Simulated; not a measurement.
# Sn2O4, PBE: a self-consistent calculation at fixed positions

Program: an electronic-structure code (development build), plane waves with its own PAW datasets. The cell is a slab in vacuum. It was generated, and needn't be a real material.

## Input

Lengths are in Å, energies in eV and positions fractional. Keys for the starting density, mixing and convergence are left out.

```yaml
crystal:
  lattice:
    - [4.748969, 0.0, 0.0]
    - [-0.0259, 3.175217, 0.0]
    - [0.0, 0.0, 16.85984]
  atoms:
    - { symbol: Sn, position: [0.007673, 0.013782, 0.02999] }
    - { symbol: Sn, position: [0.511569, 0.489005, 0.170345] }
    - { symbol: O, position: [0.349908, 0.035967, 0.116112] }
    - { symbol: O, position: [0.78999, 0.498307, 0.082632] }
    - { symbol: O, position: [0.689282, 0.010314, 0.224735] }
    - { symbol: O, position: [0.212199, 0.50305, 0.252054] }
kpoints:
  mp_grid: { grid: [4, 6, 1], shift: [0.0, 0.0, 0.0] }
magnetization:
  spin_polarized: false
scf:
  occupations: { method: fermi_dirac }
  lower_state_search: "off"
hamiltonian:
  pseudopotentials: { kind: paw }
  xc: pbe
basis:
  ecutwfc: 420
```

## Result

- Free energy: -14310.9486 eV per cell, -2385.1581 eV per atom (its zero depends on the PAW datasets)
- Energy extrapolated to zero smearing: -14310.8350 eV per cell
- Valence electrons: 52
- k-points at the start of the run: 14
- Spin: not polarised

Electrons near each atom are the smooth valence density's integral over a sphere (radii in Å: Sn 1.40, O 0.95). The spheres may overlap, only waves up to 11 Å⁻¹ are summed, and the values aren't ionic charges.

| Atom | Electrons |
|---|---|
| Sn 1 | 12.29 |
| Sn 2 | 13.25 |
| O 3 | 5.80 |
| O 4 | 5.76 |
| O 5 | 5.56 |
| O 6 | 5.33 |

Long-wave Fourier components of the smooth valence density, as its integral over the cell times exp(-iG·r), in electrons:

| h k l | d, Å | Re | Im |
|---|---|---|---|
| 0 0 1 | 16.860 | 30.3 | -33.4 |
| 0 0 2 | 8.430 | -2.77 | -27.8 |
| 0 0 3 | 5.620 | -7.09 | -5.04 |
| 1 0 0 | 4.749 | -2.43 | 0.89 |
| 1 0 1 | 4.571 | 3.85 | 11.3 |
| 1 0 -1 | 4.571 | 3.82 | -7.41 |
| 0 0 4 | 4.215 | 4.85 | -0.72 |
| 1 0 2 | 4.138 | 17.8 | 8.97 |
| 1 0 -2 | 4.138 | 13.4 | -5.72 |
| 1 0 3 | 3.627 | 21.6 | -5.73 |
| 1 0 -3 | 3.627 | 17.8 | 3.87 |
| 0 0 5 | 3.372 | 5.31 | -8.07 |
| 0 1 0 | 3.175 | 0.06 | -2.62 |
| 1 0 4 | 3.152 | 11.1 | -14.7 |

This state isn't known to be the ground state.
